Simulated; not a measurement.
# BeSe, CAM-B3LYP: a self-consistent calculation at fixed positions

Program: an electronic-structure code (development build), plane waves with its own PAW datasets. The cell is a known structure type with other elements put in, at an estimated volume. It was generated, and needn't be a real material.

## Input

Lengths are in Å, energies in eV and positions fractional. Keys for the starting density, mixing and convergence are left out.

```yaml
crystal:
  lattice:
    - [0.0, 2.536383, 2.536383]
    - [2.536383, 0.0, 2.536383]
    - [2.536383, 2.536383, 0.0]
  atoms:
    - { symbol: Be, position: [0.0, 0.0, 0.0] }
    - { symbol: Se, position: [0.25, 0.25, 0.25] }
kpoints:
  mp_grid: { grid: [4, 4, 4], shift: [0, 0, 0] }
magnetization:
  spin_polarized: false
scf:
  occupations: { method: methfessel_paxton, width: 0.0161 }
hamiltonian:
  pseudopotentials: { kind: paw }
  xc: cam_b3lyp
basis:
  ecutwfc: 420
```

## Result

The hybrid ran on the mesh above. Its free energy and density were then corrected to a 6×6×6 mesh, by adding the change that a BLYP run showed between the two meshes.

- Free energy: -5576.8301 eV per cell, -2788.4150 eV per atom (its zero depends on the PAW datasets)
- Valence electrons: 18
- k-points at the start of the run: 8
- Spin: not polarised

Electrons near each atom are the smooth valence density's integral over a sphere (radii in Å: Be 1.31, Se 1.40). The spheres may overlap, only waves up to 11 Å⁻¹ are summed, and the values aren't ionic charges.

| Atom | Electrons |
|---|---|
| Be 1 | 2.26 |
| Se 2 | 15.37 |

Long-wave Fourier components of the smooth valence density, as its integral over the cell times exp(-iG·r), in electrons:

| h k l | d, Å | Re | Im |
|---|---|---|---|
| 0 1 0 | 2.929 | 0.54 | -10.8 |
| 1 0 0 | 2.929 | 0.54 | -10.8 |
| 1 1 1 | 2.929 | 0.54 | 10.8 |
| 0 0 1 | 2.929 | 0.54 | -10.8 |
| 0 1 1 | 2.536 | -9.38 | 0.00 |
| 1 0 1 | 2.536 | -9.38 | 0.00 |
| 1 1 0 | 2.536 | -9.38 | 0.00 |
| 1 -1 0 | 1.794 | 6.90 | 0.00 |
| 1 2 1 | 1.794 | 6.90 | 0.00 |
| 2 1 1 | 1.794 | 6.90 | 0.00 |
| 0 1 -1 | 1.794 | 6.90 | 0.00 |
| 1 0 -1 | 1.794 | 6.90 | 0.00 |
| 1 1 2 | 1.794 | 6.90 | 0.00 |
| 0 2 1 | 1.530 | -0.12 | 5.69 |

This state isn't known to be the ground state.
